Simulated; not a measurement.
# Cm2O4, r2SCAN: a self-consistent calculation at fixed positions

Program: an electronic-structure code (development build), plane waves with its own PAW datasets. The cell is a known structure type with other elements put in, at an estimated volume. It was generated, and needn't be a real material.

## Input

Lengths are in Å, energies in eV and positions fractional. Keys for the starting density, mixing and convergence are left out.

```yaml
crystal:
  lattice:
    - [2.70414849, 2.70414849, 0.0]
    - [-2.70414849, 2.70414849, 0.0]
    - [0.0, 0.0, 5.40829699]
  atoms:
    - { symbol: Cm, position: [0.0, 0.0, 0.0], spin: 6.0 }
    - { symbol: Cm, position: [0.5, 0.5, 0.5], spin: 6.0 }
    - { symbol: O, position: [0.5, 0.0, 0.25] }
    - { symbol: O, position: [0.0, 0.5, 0.75] }
    - { symbol: O, position: [0.5, 0.0, 0.75] }
    - { symbol: O, position: [0.0, 0.5, 0.25] }
kpoints:
  mp_grid: { grid: [5, 5, 4], shift: [0.5, 0.5, 0.5] }
magnetization:
  spin_polarized: true
scf:
  occupations: { method: fermi_dirac }
hamiltonian:
  pseudopotentials: { kind: paw }
  xc: r2scan
basis:
  ecutwfc: 500
```

## Result

- Free energy: -34680.9298 eV per cell, -5780.1550 eV per atom (its zero depends on the PAW datasets)
- Energy extrapolated to zero smearing: -34680.8661 eV per cell
- Valence electrons: 60
- k-points at the start of the run: 12
- Spin: collinear
- Total spin moment of the cell: about 12.0 μB

Electrons near each atom are the smooth valence density's integral over a sphere (radii in Å: Cm 1.40, O 0.95). The spheres may overlap, only waves up to 11 Å⁻¹ are summed, and the values aren't ionic charges. The spin moments are the program's own, from other spheres that don't overlap.

| Atom | Electrons | Spin moment, μB |
|---|---|---|
| Cm 1 | 15.40 | 5.92 |
| Cm 2 | 15.40 | 5.92 |
| O 3 | 5.71 | -0.18 |
| O 4 | 5.71 | -0.18 |
| O 5 | 5.71 | -0.18 |
| O 6 | 5.71 | -0.18 |

Long-wave Fourier components of the smooth valence density, as its integral over the cell times exp(-iG·r), in electrons:

| h k l | d, Å | Re | Im |
|---|---|---|---|
| 0 1 1 | 3.123 | 19.8 | 0.00 |
| 0 1 -1 | 3.123 | 19.8 | 0.00 |
| 1 0 1 | 3.123 | 19.8 | 0.00 |
| 1 0 -1 | 3.123 | 19.8 | 0.00 |
| 0 0 2 | 2.704 | 0.07 | 0.00 |
| 1 1 0 | 2.704 | 0.08 | 0.00 |
| 1 -1 0 | 2.704 | 0.08 | 0.00 |
| 1 1 2 | 1.912 | 21.3 | 0.00 |
| 1 1 -2 | 1.912 | 21.3 | 0.00 |
| 1 -1 2 | 1.912 | 21.3 | 0.00 |
| 1 -1 -2 | 1.912 | 21.3 | 0.00 |
| 0 2 0 | 1.912 | 21.3 | 0.00 |
| 2 0 0 | 1.912 | 21.3 | 0.00 |
| 0 1 3 | 1.631 | 6.83 | 0.00 |

This state isn't known to be the ground state. An open f shell has many self-consistent states, and a run often ends in a higher one.
